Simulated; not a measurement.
# CuC2N2S2, PBEsol with spin-orbit coupling: a self-consistent calculation at fixed positions

Program: an electronic-structure code (development build), plane waves with its own PAW datasets. The cell is strained, with displaced atoms. It was generated, and needn't be a real material.

## Input

Lengths are in Å, energies in eV and positions fractional. Keys for the starting density, mixing and convergence are left out.

```yaml
crystal:
  lattice:
    - [3.799754, -0.013791, 0.007156]
    - [1.592976, 5.255381, 0.002546]
    - [0.512751, 1.118457, 5.992669]
  atoms:
    - { symbol: Cu, position: [0.992718, 0.012204, 0.007317], spin: 1, spin_axis: [0.08381, 0.18282, 0.97957] }
    - { symbol: C, position: [0.208785, 0.510879, 0.79633] }
    - { symbol: C, position: [0.768208, 0.496963, 0.211204] }
    - { symbol: "N", position: [0.840456, 0.28813, 0.150556] }
    - { symbol: "N", position: [0.156138, 0.713739, 0.835798] }
    - { symbol: S, position: [0.318406, 0.226541, 0.716574] }
    - { symbol: S, position: [0.712645, 0.75699, 0.281149] }
kpoints:
  mp_grid: { grid: [5, 4, 3], shift: [0.5, 0.5, 0.5] }
magnetization:
  noncollinear: true
  spin_orbit: true
scf:
  occupations: { method: fermi_dirac }
hamiltonian:
  pseudopotentials: { kind: paw_fr }
  xc: pbesol
basis:
  ecutwfc: 420
```

## Result

- Free energy: -9606.5336 eV per cell, -1372.3619 eV per atom (its zero depends on the PAW datasets)
- Energy extrapolated to zero smearing: -9606.4948 eV per cell
- Valence electrons: 49
- k-points at the start of the run: 60
- Spin: spinor wavefunctions, with every site's spin moment under 0.01 μB

Electrons near each atom are the smooth valence density's integral over a sphere (radii in Å: Cu 1.40, C 1.06, N 1.02, S 1.32). The spheres may overlap, only waves up to 11 Å⁻¹ are summed, and the values aren't ionic charges.

| Atom | Electrons |
|---|---|
| Cu 1 | 18.86 |
| C 2 | 4.91 |
| C 3 | 4.84 |
| N 4 | 5.27 |
| N 5 | 5.37 |
| S 6 | 5.58 |
| S 7 | 5.87 |

Long-wave Fourier components of the smooth valence density, as the integral over the cell of the density times exp(-iG·r), in electrons:

| h k l | d, Å | Re | Im |
|---|---|---|---|
| 0 0 1 | 5.992 | 22.3 | -0.66 |
| 0 1 0 | 5.172 | 9.41 | -1.13 |
| 0 1 1 | 4.328 | 14.3 | -1.75 |
| 1 0 0 | 3.639 | 18.6 | 1.05 |
| 0 1 -1 | 3.601 | 13.0 | -1.04 |
| 1 1 0 | 3.459 | 13.6 | -0.23 |
| 1 1 1 | 3.213 | 8.29 | -1.25 |
| 1 0 1 | 3.152 | 31.6 | 0.13 |
| 1 0 -1 | 3.070 | 3.17 | 1.51 |
| 0 0 2 | 2.996 | 3.25 | -1.43 |
| 0 1 2 | 2.827 | 10.1 | -3.20 |
| 1 1 -1 | 2.817 | 26.0 | 0.11 |
| 1 -1 0 | 2.651 | 10.7 | 0.94 |
| 0 2 0 | 2.586 | 7.80 | -2.68 |

This state isn't known to be the ground state.
